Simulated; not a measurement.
# Al4Lu2, r2SCAN: a self-consistent calculation at fixed positions

Program: an electronic-structure code (development build), plane waves with its own PAW datasets. The cell is a known structure type with other elements put in, at an estimated volume. It was generated, and needn't be a real material.

## Input

Lengths are in Å, energies in eV and positions fractional. Keys for the starting density, mixing and convergence are left out.

```yaml
crystal:
  lattice:
    - [0.0, 3.911434, 3.911434]
    - [3.911434, 0.0, 3.911434]
    - [3.911434, 3.911434, 0.0]
  atoms:
    - { symbol: Al, position: [0.625, 0.625, 0.625] }
    - { symbol: Al, position: [0.125, 0.625, 0.625] }
    - { symbol: Al, position: [0.625, 0.625, 0.125] }
    - { symbol: Al, position: [0.625, 0.125, 0.625] }
    - { symbol: Lu, position: [0.0, 0.0, 0.0] }
    - { symbol: Lu, position: [0.25, 0.25, 0.25] }
kpoints:
  mp_grid: { grid: [4, 4, 4], shift: [0.0, 0.0, 0.0] }
magnetization:
  spin_polarized: false
scf:
  occupations: { method: fermi_dirac }
  lower_state_search: "off"
hamiltonian:
  pseudopotentials: { kind: paw }
  xc: r2scan
basis:
  ecutwfc: 500
```

## Result

- Free energy: -31652.4483 eV per cell, -5275.4080 eV per atom (its zero depends on the PAW datasets)
- Energy extrapolated to zero smearing: -31652.4102 eV per cell
- Valence electrons: 62
- k-points at the start of the run: 8
- Spin: not polarised

Electrons near each atom are the smooth valence density's integral over a sphere (radii in Å: Al 1.40, Lu 1.40). The spheres may overlap, only waves up to 11 Å⁻¹ are summed, and the values aren't ionic charges.

| Atom | Electrons |
|---|---|
| Al 1 | 2.15 |
| Al 2 | 2.15 |
| Al 3 | 2.15 |
| Al 4 | 2.15 |
| Lu 5 | 22.86 |
| Lu 6 | 22.86 |

Long-wave Fourier components of the smooth valence density, as its integral over the cell times exp(-iG·r), in electrons:

| h k l | d, Å | Re | Im |
|---|---|---|---|
| 0 1 0 | 4.516 | 18.6 | -18.6 |
| 1 0 0 | 4.516 | 18.6 | -18.6 |
| 1 1 1 | 4.516 | 18.6 | 18.6 |
| 0 0 1 | 4.516 | 18.6 | -18.6 |
| 0 1 -1 | 2.766 | 32.5 | 0.00 |
| 1 0 -1 | 2.766 | 32.5 | 0.00 |
| 1 2 1 | 2.766 | 32.5 | 0.00 |
| 1 -1 0 | 2.766 | 32.5 | 0.00 |
| 2 1 1 | 2.766 | 32.5 | 0.00 |
| 1 1 2 | 2.766 | 32.5 | 0.00 |
| 0 2 1 | 2.359 | 14.6 | 14.6 |
| 1 2 0 | 2.359 | 14.6 | 14.6 |
| 1 2 2 | 2.359 | 14.6 | -14.6 |
| 1 -1 1 | 2.359 | 14.6 | -14.6 |

This state isn't known to be the ground state.
